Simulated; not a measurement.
# Zn6Al4Zr3, PBEsol: a self-consistent calculation at fixed positions

Program: an electronic-structure code (development build), plane waves with its own PAW datasets. The cell is a known structure type with other elements put in, then strained and with its atoms displaced. It was generated, and needn't be a real material.

## Input

Lengths are in Å, energies in eV and positions fractional. Keys for the starting density, mixing and convergence are left out.

```yaml
crystal:
  lattice:
    - [1.912878, 3.133326, -0.100726]
    - [-1.823098, 3.081492, -0.130577]
    - [0.116944, -2.728673, 18.351819]
  atoms:
    - { symbol: Zn, position: [0.93339, 0.029595, 7.7e-05] }
    - { symbol: Al, position: [0.538767, 0.540743, 0.605166] }
    - { symbol: Zn, position: [0.432452, 0.388426, 0.160651] }
    - { symbol: Zr, position: [0.956691, 0.929395, 0.748088] }
    - { symbol: Zn, position: [0.226881, 0.212735, 0.657727] }
    - { symbol: Al, position: [0.440569, 0.450023, 0.349542] }
    - { symbol: Zn, position: [0.581487, 0.620638, 0.83501] }
    - { symbol: Zn, position: [0.477615, 0.504979, 0.493341] }
    - { symbol: Al, position: [0.107318, 0.036901, 0.2235] }
    - { symbol: Zn, position: [0.144778, 0.121616, 0.341762] }
    - { symbol: Al, position: [0.106017, 0.151111, 0.458746] }
    - { symbol: Zr, position: [0.318689, 0.311722, 0.91018] }
    - { symbol: Zr, position: [0.706515, 0.709862, 0.08146] }
kpoints:
  mp_grid: { grid: [6, 6, 1], shift: [0.0, 0.5, 0.0] }
magnetization:
  spin_polarized: false
scf:
  occupations: { method: fermi_dirac }
  lower_state_search: "off"
hamiltonian:
  pseudopotentials: { kind: paw }
  xc: pbesol
basis:
  ecutwfc: 420
```

## Result

- Free energy: -34159.8741 eV per cell, -2627.6826 eV per atom (its zero depends on the PAW datasets)
- Energy extrapolated to zero smearing: -34159.7348 eV per cell
- Valence electrons: 120
- k-points at the start of the run: 18
- Spin: not polarised

Electrons near each atom are the smooth valence density's integral over a sphere (radii in Å: Zn 1.40, Al 1.40, Zr 1.40). The spheres may overlap, only waves up to 11 Å⁻¹ are summed, and the values aren't ionic charges.

| Atom | Electrons |
|---|---|
| Zn 1 | 11.81 |
| Al 2 | 2.62 |
| Zn 3 | 11.90 |
| Zr 4 | 10.13 |
| Zn 5 | 11.86 |
| Al 6 | 2.99 |
| Zn 7 | 11.94 |
| Zn 8 | 12.10 |
| Al 9 | 2.43 |
| Zn 10 | 12.42 |
| Al 11 | 2.77 |
| Zr 12 | 10.20 |
| Zr 13 | 10.28 |

Long-wave Fourier components of the smooth valence density, as its integral over the cell times exp(-iG·r), in electrons:

| h k l | d, Å | Re | Im |
|---|---|---|---|
| 0 0 1 | 18.236 | 13.1 | 7.77 |
| 0 0 2 | 9.118 | 2.25 | 1.32 |
| 0 0 3 | 6.079 | -0.30 | -10.5 |
| 0 0 4 | 4.559 | -6.77 | 0.89 |
| 0 0 5 | 3.647 | -9.11 | 3.27 |
| 1 0 0 | 3.231 | -8.12 | -11.4 |
| 1 0 -1 | 3.227 | 3.20 | 12.3 |
| 0 1 -1 | 3.156 | 8.01 | 5.32 |
| 0 1 0 | 3.144 | -3.24 | -13.0 |
| 1 0 1 | 3.138 | -0.21 | 16.2 |
| 1 0 -2 | 3.127 | -6.49 | 4.68 |
| 1 1 -1 | 3.108 | -1.92 | 11.5 |
| 0 1 -2 | 3.078 | -3.40 | -0.84 |
| 1 1 -2 | 3.073 | -3.87 | -2.14 |

This state isn't known to be the ground state.
